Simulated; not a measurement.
# InGeTe2Zr2, PBE: a self-consistent calculation at fixed positions

Program: an electronic-structure code (development build), plane waves with its own PAW datasets. The cell is a crystal's, with a point defect. It was generated, and needn't be a real material.

## Input

Lengths are in Å, energies in eV and positions fractional. Keys for the starting density, mixing and convergence are left out.

```yaml
crystal:
  lattice:
    - [3.844276, 0.014415, -0.035569]
    - [0.014415, 3.950885, -0.062922]
    - [-0.079115, -0.139955, 8.660314]
  atoms:
    - { symbol: In, position: [0.072424, 0.935212, 0.987934] }
    - { symbol: Ge, position: [0.454726, 0.576124, 0.015551] }
    - { symbol: Te, position: [0.881686, 0.508959, 0.591617] }
    - { symbol: Te, position: [0.475155, 0.034136, 0.38508] }
    - { symbol: Zr, position: [0.946526, 0.541119, 0.245283] }
    - { symbol: Zr, position: [0.440164, 0.972199, 0.760644] }
kpoints:
  mp_grid: { grid: [5, 5, 2], shift: [0.0, 0.5, 0.5] }
magnetization:
  spin_polarized: false
scf:
  occupations: { method: methfessel_paxton, width: 0.0182 }
  lower_state_search: "off"
hamiltonian:
  pseudopotentials: { kind: paw }
  xc: pbe
basis:
  ecutwfc: 420
```

## Result

- Free energy: -32219.6022 eV per cell, -5369.9337 eV per atom (its zero depends on the PAW datasets)
- Energy extrapolated to zero smearing: -32219.6022 eV per cell
- Valence electrons: 83
- k-points at the start of the run: 25
- Spin: not polarised

Electrons near each atom are the smooth valence density's integral over a sphere (radii in Å: In 1.40, Ge 1.40, Te 1.40, Zr 1.40). The spheres may overlap, only waves up to 11 Å⁻¹ are summed, and the values aren't ionic charges.

| Atom | Electrons |
|---|---|
| In 1 | 12.25 |
| Ge 2 | 13.63 |
| Te 3 | 14.21 |
| Te 4 | 14.23 |
| Zr 5 | 10.09 |
| Zr 6 | 10.13 |

Long-wave Fourier components of the smooth valence density, as its integral over the cell times exp(-iG·r), in electrons:

| h k l | d, Å | Re | Im |
|---|---|---|---|
| 0 0 1 | 8.656 | 2.73 | -2.12 |
| 0 0 2 | 4.328 | 10.9 | 0.80 |
| 0 1 0 | 3.949 | -1.45 | 10.4 |
| 1 0 0 | 3.844 | -5.04 | -1.48 |
| 0 1 -1 | 3.637 | 1.05 | 7.13 |
| 0 1 1 | 3.550 | -1.12 | 12.1 |
| 1 0 -1 | 3.537 | -1.15 | -11.4 |
| 1 0 1 | 3.489 | -1.50 | -11.8 |
| 0 1 -2 | 2.965 | -7.16 | -16.6 |
| 1 0 -2 | 2.900 | -8.49 | 9.96 |
| 0 0 3 | 2.885 | 20.9 | 0.49 |
| 0 1 2 | 2.872 | -1.53 | 25.4 |
| 1 0 2 | 2.848 | 6.30 | -16.4 |
| 1 1 0 | 2.764 | -9.19 | -10.4 |

This state isn't known to be the ground state.
